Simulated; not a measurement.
# La3Sn3Rh3, r2SCAN: a self-consistent calculation at fixed positions

Program: an electronic-structure code (development build), plane waves with its own PAW datasets. The cell is a known structure type with other elements put in, at an estimated volume. It was generated, and needn't be a real material.

## Input

Lengths are in Å, energies in eV and positions fractional. Keys for the starting density, mixing and convergence are left out.

```yaml
crystal:
  lattice:
    - [3.925098, 6.798465, 0.0]
    - [-3.925098, 6.798465, 0.0]
    - [0.0, 0.0, 3.820296]
  atoms:
    - { symbol: La, position: [0.40152, 0.59848, 0.0] }
    - { symbol: La, position: [0.59848, 0.0, 0.0] }
    - { symbol: La, position: [0.0, 0.40152, 0.0] }
    - { symbol: Sn, position: [0.73417, 0.26583, 0.5] }
    - { symbol: Sn, position: [0.26583, 0.0, 0.5] }
    - { symbol: Sn, position: [0.0, 0.73417, 0.5] }
    - { symbol: Rh, position: [0.3333, 0.3334, 0.5] }
    - { symbol: Rh, position: [0.6667, 0.6666, 0.5] }
    - { symbol: Rh, position: [0.0, 0.0, 0.0] }
kpoints:
  mp_grid: { grid: [3, 3, 5], shift: [0.0, 0.0, 0.0] }
magnetization:
  spin_polarized: false
scf:
  occupations: { method: fermi_dirac, width: 0.0175 }
  lower_state_search: "off"
hamiltonian:
  pseudopotentials: { kind: paw }
  xc: r2scan
basis:
  ecutwfc: 500
```

## Result

- Free energy: -56163.7505 eV per cell, -6240.4167 eV per atom (its zero depends on the PAW datasets)
- Energy extrapolated to zero smearing: -56163.7463 eV per cell
- Valence electrons: 126
- k-points at the start of the run: 12
- Spin: not polarised

Electrons near each atom are the smooth valence density's integral over a sphere (radii in Å: La 1.40, Sn 1.40, Rh 1.40). The spheres may overlap, only waves up to 11 Å⁻¹ are summed, and the values aren't ionic charges.

| Atom | Electrons |
|---|---|
| La 1 | 8.30 |
| La 2 | 8.30 |
| La 3 | 8.30 |
| Sn 4 | 12.37 |
| Sn 5 | 12.37 |
| Sn 6 | 12.37 |
| Rh 7 | 16.31 |
| Rh 8 | 16.31 |
| Rh 9 | 16.29 |

Long-wave Fourier components of the smooth valence density, as its integral over the cell times exp(-iG·r), in electrons:

| h k l | d, Å | Re | Im |
|---|---|---|---|
| 0 1 0 | 6.798 | 4.36 | 0.00 |
| 1 0 0 | 6.798 | 4.38 | 0.00 |
| 1 1 0 | 6.798 | 4.38 | 0.00 |
| 1 2 0 | 3.925 | 19.5 | -9.49 |
| 1 -1 0 | 3.925 | 19.5 | -9.49 |
| 2 1 0 | 3.925 | 19.5 | 9.49 |
| 0 0 1 | 3.820 | -25.2 | 0.00 |
| 0 2 0 | 3.399 | -0.65 | 0.00 |
| 2 0 0 | 3.399 | -0.68 | 0.00 |
| 2 2 0 | 3.399 | -0.68 | 0.00 |
| 0 1 1 | 3.330 | 13.4 | 0.00 |
| 0 1 -1 | 3.330 | 13.4 | 0.00 |
| 1 0 1 | 3.330 | 13.4 | 0.00 |
| 1 0 -1 | 3.330 | 13.4 | 0.00 |

This state isn't known to be the ground state.
